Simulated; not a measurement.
# Se4Nb2Na2, a composed functional: a self-consistent calculation at fixed positions

Program: an electronic-structure code (development build), plane waves with its own PAW datasets. The cell is a known structure type with other elements put in, then strained and with its atoms displaced. It was generated, and needn't be a real material.

## Input

Lengths are in Å, energies in eV and positions fractional. Keys for the starting density, mixing and convergence are left out.

```yaml
crystal:
  lattice:
    - [1.695836, 3.007769, -0.02687]
    - [-1.778018, 3.055217, -0.022107]
    - [-0.020543, -0.121978, 15.323048]
  atoms:
    - { symbol: Se, position: [0.332727, 0.2942, 0.142281] }
    - { symbol: Se, position: [0.635244, 0.68032, 0.641957] }
    - { symbol: Se, position: [0.342489, 0.353894, 0.356771] }
    - { symbol: Se, position: [0.619603, 0.714433, 0.871706] }
    - { symbol: Nb, position: [0.009504, 0.031785, 0.252178] }
    - { symbol: Nb, position: [0.002066, 0.000784, 0.744515] }
    - { symbol: Na, position: [0.961421, 0.017229, 0.00741] }
    - { symbol: Na, position: [0.007882, 0.986566, 0.495166] }
kpoints:
  mp_grid: { grid: [6, 6, 2], shift: [0.0, 0.5, 0.0] }
magnetization:
  spin_polarized: false
scf:
  occupations: { method: cold, width: 0.0849 }
  lower_state_search: "off"
hamiltonian:
  pseudopotentials: { kind: paw }
  xc: { exchange: { b88: 0.79, rpw86: 0.21 }, correlation: lyp }
basis:
  ecutwfc: 420
```

## Result

- Free energy: -34068.8243 eV per cell, -4258.6030 eV per atom (its zero depends on the PAW datasets)
- Energy extrapolated to zero smearing: -34068.8243 eV per cell
- Valence electrons: 108
- k-points at the start of the run: 36
- Spin: not polarised

Electrons near each atom are the smooth valence density's integral over a sphere (radii in Å: Se 1.40, Nb 1.40, Na 1.40). The spheres may overlap, only waves up to 11 Å⁻¹ are summed, and the values aren't ionic charges.

| Atom | Electrons |
|---|---|
| Se 1 | 15.29 |
| Se 2 | 15.34 |
| Se 3 | 15.33 |
| Se 4 | 15.11 |
| Nb 5 | 11.48 |
| Nb 6 | 11.33 |
| Na 7 | 8.33 |
| Na 8 | 8.29 |

Long-wave Fourier components of the smooth valence density, as its integral over the cell times exp(-iG·r), in electrons:

| h k l | d, Å | Re | Im |
|---|---|---|---|
| 0 0 1 | 15.322 | 0.49 | -1.67 |
| 0 0 2 | 7.661 | -16.9 | -0.44 |
| 0 0 3 | 5.107 | 3.51 | 1.61 |
| 0 0 4 | 3.830 | -15.4 | 4.13 |
| 0 0 5 | 3.064 | -6.34 | -0.39 |
| 0 1 0 | 3.049 | 10.2 | -0.22 |
| 1 1 0 | 3.030 | 5.50 | -2.05 |
| 0 1 -1 | 2.994 | 34.8 | -3.08 |
| 0 1 1 | 2.987 | -28.5 | 0.47 |
| 1 1 -1 | 2.982 | -31.1 | -2.16 |
| 1 0 0 | 2.978 | -0.05 | -2.19 |
| 1 1 1 | 2.964 | 23.0 | 0.05 |
| 1 0 -1 | 2.929 | 25.0 | 4.60 |
| 1 0 1 | 2.918 | -27.2 | -1.27 |

This state isn't known to be the ground state.
